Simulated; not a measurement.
# Cs2MoCl5, PBEsol: a self-consistent calculation at fixed positions

Program: an electronic-structure code (development build), plane waves with its own PAW datasets. The cell is a crystal's, with a point defect. It was generated, and needn't be a real material.

## Input

Lengths are in Å, energies in eV and positions fractional. Keys for the starting density, mixing and convergence are left out.

```yaml
crystal:
  lattice:
    - [-0.072067, 5.012138, 5.009557]
    - [4.993325, -0.097322, 5.034811]
    - [4.922545, 4.966613, -0.026542]
  atoms:
    - { symbol: Cs, position: [0.257206, 0.262795, 0.254653] }
    - { symbol: Cs, position: [0.736142, 0.735476, 0.719438] }
    - { symbol: Mo, position: [0.977724, 0.998926, 0.016509] }
    - { symbol: Cl, position: [0.213683, 0.798186, 0.237792] }
    - { symbol: Cl, position: [0.206933, 0.753636, 0.779123] }
    - { symbol: Cl, position: [0.766711, 0.250607, 0.78554] }
    - { symbol: Cl, position: [0.776781, 0.242477, 0.21731] }
    - { symbol: Cl, position: [0.776063, 0.739728, 0.283828] }
kpoints:
  mp_grid: { grid: [3, 3, 3], shift: [0.5, 0.5, 0.0] }
magnetization:
  spin_polarized: false
scf:
  occupations: { method: fermi_dirac }
  lower_state_search: "off"
hamiltonian:
  pseudopotentials: { kind: paw }
  xc: pbesol
total_charge: 2
basis:
  ecutwfc: 420
```

## Result

- Free energy: -21391.7352 eV per cell, -2673.9669 eV per atom (its zero depends on the PAW datasets)
- Energy extrapolated to zero smearing: -21391.6143 eV per cell
- Valence electrons: 65
- k-points at the start of the run: 14
- Spin: not polarised

Electrons near each atom are the smooth valence density's integral over a sphere (radii in Å: Cs 1.40, Mo 1.40, Cl 1.28). The spheres may overlap, only waves up to 11 Å⁻¹ are summed, and the values aren't ionic charges.

| Atom | Electrons |
|---|---|
| Cs 1 | 6.64 |
| Cs 2 | 6.66 |
| Mo 3 | 12.59 |
| Cl 4 | 6.15 |
| Cl 5 | 6.10 |
| Cl 6 | 6.20 |
| Cl 7 | 6.20 |
| Cl 8 | 6.12 |

Long-wave Fourier components of the smooth valence density, as its integral over the cell times exp(-iG·r), in electrons:

| h k l | d, Å | Re | Im |
|---|---|---|---|
| 0 1 0 | 5.873 | 12.1 | 5.78 |
| 1 0 0 | 5.835 | 15.9 | 7.58 |
| 0 0 1 | 5.764 | 12.7 | -7.12 |
| 1 1 1 | 5.724 | 18.4 | 6.10 |
| 1 0 1 | 5.036 | 4.83 | -1.99 |
| 1 1 0 | 5.035 | 15.3 | 1.63 |
| 0 1 1 | 4.992 | 4.55 | -5.52 |
| 1 -1 0 | 3.597 | 4.78 | -1.68 |
| 0 1 -1 | 3.579 | 13.0 | 0.02 |
| 1 0 -1 | 3.546 | 12.9 | 2.41 |
| 1 2 1 | 3.544 | 11.7 | -0.90 |
| 2 1 1 | 3.543 | 12.7 | 6.51 |
| 1 1 2 | 3.496 | 3.54 | -0.11 |
| 1 -1 1 | 3.067 | 2.72 | -3.55 |

This state isn't known to be the ground state.
